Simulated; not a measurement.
# S7CuFeCr4, PBE: a self-consistent calculation at fixed positions

Program: an electronic-structure code (development build), plane waves with its own PAW datasets. The cell is a crystal's, with a point defect. It was generated, and needn't be a real material.

## Input

Lengths are in Å, energies in eV and positions fractional. Keys for the starting density, mixing and convergence are left out.

```yaml
crystal:
  lattice:
    - [-0.033709, 5.229944, 5.117347]
    - [5.105378, 0.01849, 5.065148]
    - [4.970297, 5.042664, 0.153572]
  atoms:
    - { symbol: S, position: [0.613728, 0.618103, 0.61959] }
    - { symbol: S, position: [0.159524, 0.607919, 0.610328] }
    - { symbol: S, position: [0.619371, 0.604487, 0.159964] }
    - { symbol: S, position: [0.606334, 0.159235, 0.612936] }
    - { symbol: S, position: [0.13195, 0.126992, 0.132243] }
    - { symbol: S, position: [0.608945, 0.123668, 0.134603] }
    - { symbol: S, position: [0.139443, 0.599337, 0.128859] }
    - { symbol: Cu, position: [0.744898, 0.7524, 0.746087] }
    - { symbol: Fe, position: [0.007966, 0.993676, 0.993013] }
    - { symbol: Cr, position: [0.379993, 0.366263, 0.371532] }
    - { symbol: Cr, position: [0.875444, 0.375039, 0.370689] }
    - { symbol: Cr, position: [0.370203, 0.372024, 0.874941] }
    - { symbol: Cr, position: [0.380736, 0.873316, 0.377895] }
kpoints:
  mp_grid: { grid: [3, 3, 3], shift: [0.0, 0.5, 0.5] }
magnetization:
  spin_polarized: false
scf:
  occupations: { method: fermi_dirac }
  lower_state_search: "off"
hamiltonian:
  pseudopotentials: { kind: paw }
  xc: pbe
basis:
  ecutwfc: 420
```

## Result

- Free energy: -30930.5691 eV per cell, -2379.2745 eV per atom (its zero depends on the PAW datasets)
- Energy extrapolated to zero smearing: -30930.1134 eV per cell
- Valence electrons: 133
- k-points at the start of the run: 14
- Spin: not polarised

Electrons near each atom are the smooth valence density's integral over a sphere (radii in Å: S 1.32, Cu 1.40, Fe 1.40, Cr 1.40). The spheres may overlap, only waves up to 11 Å⁻¹ are summed, and the values aren't ionic charges.

| Atom | Electrons |
|---|---|
| S 1 | 5.35 |
| S 2 | 5.34 |
| S 3 | 5.33 |
| S 4 | 5.37 |
| S 5 | 5.34 |
| S 6 | 5.35 |
| S 7 | 5.36 |
| Cu 8 | 18.47 |
| Fe 9 | 15.34 |
| Cr 10 | 13.23 |
| Cr 11 | 13.17 |
| Cr 12 | 13.32 |
| Cr 13 | 13.16 |

Long-wave Fourier components of the smooth valence density, as its integral over the cell times exp(-iG·r), in electrons:

| h k l | d, Å | Re | Im |
|---|---|---|---|
| 1 0 0 | 5.950 | -9.76 | 0.86 |
| 1 1 1 | 5.901 | -7.15 | -1.45 |
| 0 1 0 | 5.871 | -7.90 | 1.33 |
| 0 0 1 | 5.665 | -1.67 | -4.73 |
| 1 0 1 | 5.122 | -0.02 | -5.64 |
| 0 1 1 | 5.052 | -3.08 | -3.60 |
| 1 1 0 | 5.011 | -3.19 | 4.12 |
| 1 -1 0 | 3.659 | 25.1 | -0.48 |
| 2 1 1 | 3.658 | 24.8 | 0.72 |
| 1 2 1 | 3.596 | 24.8 | 2.19 |
| 1 1 2 | 3.537 | 31.3 | 1.88 |
| 1 0 -1 | 3.521 | 31.3 | -2.05 |
| 0 1 -1 | 3.510 | 31.4 | -1.42 |
| 2 0 1 | 3.138 | 22.3 | -31.2 |

This state isn't known to be the ground state.
